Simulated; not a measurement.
# O4F4Sb4, r2SCAN: a self-consistent calculation at fixed positions

Program: an electronic-structure code (development build), plane waves with its own PAW datasets. The cell is disordered. It was generated, and needn't be a real material.

## Input

Lengths are in Å, energies in eV and positions fractional. Keys for the starting density, mixing and convergence are left out.

```yaml
crystal:
  lattice:
    - [6.283681, -1.046974, -0.871862]
    - [-0.69421, 6.232318, 0.572266]
    - [-0.488439, -0.140648, 5.970933]
  atoms:
    - { symbol: O, position: [0.7754, 0.878687, 0.414941] }
    - { symbol: O, position: [0.86988, 0.870357, 0.797167] }
    - { symbol: O, position: [0.019947, 0.127987, 0.1398] }
    - { symbol: O, position: [0.736409, 0.527912, 0.547375] }
    - { symbol: F, position: [0.846198, 0.382081, 0.875758] }
    - { symbol: F, position: [0.52416, 0.62941, 0.732365] }
    - { symbol: F, position: [0.427428, 0.594051, 0.377596] }
    - { symbol: F, position: [0.302025, 0.641752, 0.938105] }
    - { symbol: Sb, position: [0.084658, 0.269063, 0.598143] }
    - { symbol: Sb, position: [0.518662, 0.060249, 0.625118] }
    - { symbol: Sb, position: [0.487692, 0.301775, 0.097632] }
    - { symbol: Sb, position: [0.029714, 0.683567, 0.216726] }
kpoints:
  mp_grid: { grid: [3, 3, 3], shift: [0.5, 0.5, 0.5] }
magnetization:
  spin_polarized: false
scf:
  occupations: { method: gaussian, width: 0.0669 }
  lower_state_search: "off"
hamiltonian:
  pseudopotentials: { kind: paw }
  xc: r2scan
basis:
  ecutwfc: 500
```

## Result

- Free energy: -31483.3079 eV per cell, -2623.6090 eV per atom (its zero depends on the PAW datasets)
- Energy extrapolated to zero smearing: -31483.3013 eV per cell
- Valence electrons: 112
- k-points at the start of the run: 14
- Spin: not polarised

Electrons near each atom are the smooth valence density's integral over a sphere (radii in Å: O 0.95, F 0.96, Sb 1.40). The spheres may overlap, only waves up to 11 Å⁻¹ are summed, and the values aren't ionic charges.

| Atom | Electrons |
|---|---|
| O 1 | 5.23 |
| O 2 | 5.21 |
| O 3 | 5.26 |
| O 4 | 5.18 |
| F 5 | 6.59 |
| F 6 | 6.55 |
| F 7 | 6.57 |
| F 8 | 6.58 |
| Sb 9 | 12.53 |
| Sb 10 | 12.56 |
| Sb 11 | 12.51 |
| Sb 12 | 12.45 |

Long-wave Fourier components of the smooth valence density, as the integral over the cell of the density times exp(-iG·r), in electrons:

| h k l | d, Å | Re | Im |
|---|---|---|---|
| 1 0 0 | 6.048 | -2.91 | 3.52 |
| 0 1 0 | 6.042 | -11.8 | -3.44 |
| 0 0 1 | 5.857 | -5.68 | 5.66 |
| 1 -1 0 | 5.010 | 5.25 | 2.46 |
| 1 0 -1 | 4.698 | 10.2 | 2.17 |
| 0 1 1 | 4.244 | -0.59 | 3.22 |
| 1 -1 -1 | 4.196 | 8.77 | -8.22 |
| 0 1 -1 | 4.168 | -14.3 | -5.78 |
| 1 0 1 | 3.844 | -4.28 | -13.5 |
| 1 1 0 | 3.790 | 0.31 | 7.04 |
| 1 -1 1 | 3.509 | -16.9 | -14.7 |
| 1 1 -1 | 3.359 | -1.20 | 19.0 |
| 2 -1 0 | 3.058 | 12.6 | 6.88 |
| 1 -2 0 | 3.055 | 2.89 | 1.05 |

This state isn't known to be the ground state.
